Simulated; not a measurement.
# Ag2Fe2N4, PBE: a self-consistent calculation at fixed positions

Program: an electronic-structure code (development build), plane waves with its own PAW datasets. The cell is a known structure type with other elements put in, at an estimated volume. It was generated, and needn't be a real material.

## Input

Lengths are in Å, energies in eV and positions fractional. Keys for the starting density, mixing and convergence are left out.

```yaml
crystal:
  lattice:
    - [0.0, 4.639863, 0.0]
    - [4.639863, 0.0, 0.0]
    - [2.319931, 2.319931, -4.628641]
  atoms:
    - { symbol: Ag, position: [0.0, 0.0, 0.0] }
    - { symbol: Ag, position: [0.75, 0.25, 0.5] }
    - { symbol: Fe, position: [0.5, 0.5, 0.0] }
    - { symbol: Fe, position: [0.25, 0.75, 0.5] }
    - { symbol: "N", position: [0.375, 0.4107, 0.75] }
    - { symbol: "N", position: [0.5893, 0.125, 0.25] }
    - { symbol: "N", position: [0.875, 0.8393, 0.75] }
    - { symbol: "N", position: [0.1607, 0.625, 0.25] }
kpoints:
  mp_grid: { grid: [4, 4, 4], shift: [0.0, 0.0, 0.5] }
magnetization:
  spin_polarized: false
scf:
  occupations: { method: fermi_dirac }
  lower_state_search: "off"
hamiltonian:
  pseudopotentials: { kind: paw }
  xc: pbe
basis:
  ecutwfc: 420
```

## Result

- Free energy: -25672.3597 eV per cell, -3209.0450 eV per atom (its zero depends on the PAW datasets)
- Energy extrapolated to zero smearing: -25672.2565 eV per cell
- Valence electrons: 90
- k-points at the start of the run: 11
- Spin: not polarised

Electrons near each atom are the smooth valence density's integral over a sphere (radii in Å: Ag 1.40, Fe 1.40, N 1.02). The spheres may overlap, only waves up to 11 Å⁻¹ are summed, and the values aren't ionic charges.

| Atom | Electrons |
|---|---|
| Ag 1 | 18.35 |
| Ag 2 | 18.35 |
| Fe 3 | 16.36 |
| Fe 4 | 16.36 |
| N 5 | 4.81 |
| N 6 | 4.81 |
| N 7 | 4.81 |
| N 8 | 4.81 |

Long-wave Fourier components of the smooth valence density, as its integral over the cell times exp(-iG·r), in electrons:

| h k l | d, Å | Re | Im |
|---|---|---|---|
| 0 1 0 | 4.148 | 0.65 | -0.65 |
| 0 1 1 | 4.148 | 0.65 | 0.65 |
| 1 0 0 | 4.148 | 0.65 | 0.65 |
| 1 0 1 | 4.148 | 0.65 | -0.65 |
| 1 1 0 | 2.677 | 44.1 | 11.8 |
| 1 1 2 | 2.677 | 44.1 | -11.8 |
| 1 -1 1 | 2.677 | 44.1 | 11.8 |
| 1 -1 -1 | 2.677 | 44.1 | -11.8 |
| 0 1 -1 | 2.569 | 1.71 | 1.71 |
| 1 0 2 | 2.569 | 1.71 | 1.71 |
| 0 1 2 | 2.569 | 1.71 | -1.71 |
| 1 0 -1 | 2.569 | 1.71 | -1.71 |
| 0 2 1 | 2.320 | 29.5 | 0.00 |
| 2 0 1 | 2.320 | 29.5 | 0.00 |

This state isn't known to be the ground state.
